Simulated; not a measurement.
# YBa2Cu4O8, PBE +U: a self-consistent calculation at fixed positions

Program: an electronic-structure code (development build), plane waves with its own PAW datasets. The cell matches entry 1000031 of the Crystallography Open Database, at 0.999 times its volume per atom.

## Input

Lengths are in Å, energies in eV and positions fractional. Keys for the starting density, mixing and convergence are left out.

```yaml
crystal:
  lattice:
    - [-3.83873962, 0.0, 0.0]
    - [0.0, -1.93466399, 13.6102722]
    - [0.0, 1.93466399, 13.6102722]
  atoms:
    - { symbol: "Y", position: [0.5, 0.5, 0.5] }
    - { symbol: Ba, position: [0.5, 0.63502, 0.63502] }
    - { symbol: Ba, position: [0.5, 0.36498, 0.36498] }
    - { symbol: Cu, position: [0.0, 0.21296, 0.21296], spin: 1.0 }
    - { symbol: Cu, position: [0.0, 0.78704, 0.78704], spin: 1.0 }
    - { symbol: Cu, position: [0.0, 0.06138, 0.06138], spin: 1.0 }
    - { symbol: Cu, position: [0.0, 0.93862, 0.93862], spin: 1.0 }
    - { symbol: O, position: [0.0, 0.14562, 0.14562] }
    - { symbol: O, position: [0.0, 0.85438, 0.85438] }
    - { symbol: O, position: [0.5, 0.05253, 0.05253] }
    - { symbol: O, position: [0.5, 0.94747, 0.94747] }
    - { symbol: O, position: [0.0, 0.55214, 0.55214] }
    - { symbol: O, position: [0.0, 0.44786, 0.44786] }
    - { symbol: O, position: [0.0, 0.71822, 0.71822] }
    - { symbol: O, position: [0.0, 0.28178, 0.28178] }
kpoints:
  mp_grid: { grid: [5, 5, 5], shift: [0.5, 0.0, 0.0] }
magnetization:
  spin_polarized: true
scf:
  occupations: { method: cold, width: 0.1372 }
hamiltonian:
  pseudopotentials: { kind: paw }
  xc: pbe
  hubbard: { projectors: atomic, sites: [{ species: Cu, l: d, u_eff: 2.18 }] }
basis:
  ecutwfc: 420
```

## Result

- Free energy: -46791.4416 eV per cell, -3119.4294 eV per atom (its zero depends on the PAW datasets)
- Energy extrapolated to zero smearing: -46791.4394 eV per cell
- Valence electrons: 155
- k-points at the start of the run: 63 (the crystal's symmetry wasn't imposed)
- Spin: collinear
- Total spin moment of the cell: about 0.3 μB

Electrons near each atom are the smooth valence density's integral over a sphere (radii in Å: Y 1.40, Ba 1.40, Cu 1.40, O 0.95). The spheres may overlap, only waves up to 11 Å⁻¹ are summed, and the values aren't ionic charges. The spin moments are the program's own, from other spheres that don't overlap.

| Atom | Electrons | Spin moment, μB |
|---|---|---|
| Y 1 | 8.95 | 0.00 |
| Ba 2 | 7.37 | 0.00 |
| Ba 3 | 7.37 | 0.00 |
| Cu 4 | 19.41 | 0.08 |
| Cu 5 | 19.41 | 0.08 |
| Cu 6 | 19.18 | 0.02 |
| Cu 7 | 19.18 | 0.02 |
| O 8 | 5.64 | 0.02 |
| O 9 | 5.64 | 0.02 |
| O 10 | 5.69 | 0.00 |
| O 11 | 5.69 | 0.00 |
| O 12 | 5.68 | 0.01 |
| O 13 | 5.68 | 0.01 |
| O 14 | 5.64 | 0.02 |
| O 15 | 5.64 | 0.02 |

Long-wave Fourier components of the smooth valence density, as its integral over the cell times exp(-iG·r), in electrons:

| h k l | d, Å | Re | Im |
|---|---|---|---|
| 0 1 1 | 13.610 | 6.35 | 0.00 |
| 0 2 2 | 6.805 | 20.0 | 0.00 |
| 0 3 3 | 4.537 | -21.0 | 0.00 |
| 1 0 0 | 3.839 | 67.0 | 0.00 |
| 0 0 1 | 3.831 | 27.6 | 0.00 |
| 0 1 0 | 3.831 | 27.6 | 0.00 |
| 1 1 1 | 3.695 | -22.5 | 0.00 |
| 1 -1 -1 | 3.695 | -22.5 | 0.00 |
| 0 1 2 | 3.559 | -9.84 | 0.00 |
| 0 2 1 | 3.559 | -9.84 | 0.00 |
| 0 4 4 | 3.403 | -37.7 | 0.00 |
| 1 2 2 | 3.344 | 19.3 | 0.00 |
| 1 -2 -2 | 3.344 | 19.3 | 0.00 |
| 0 2 3 | 3.154 | 5.41 | 0.00 |

This state isn't known to be the ground state.
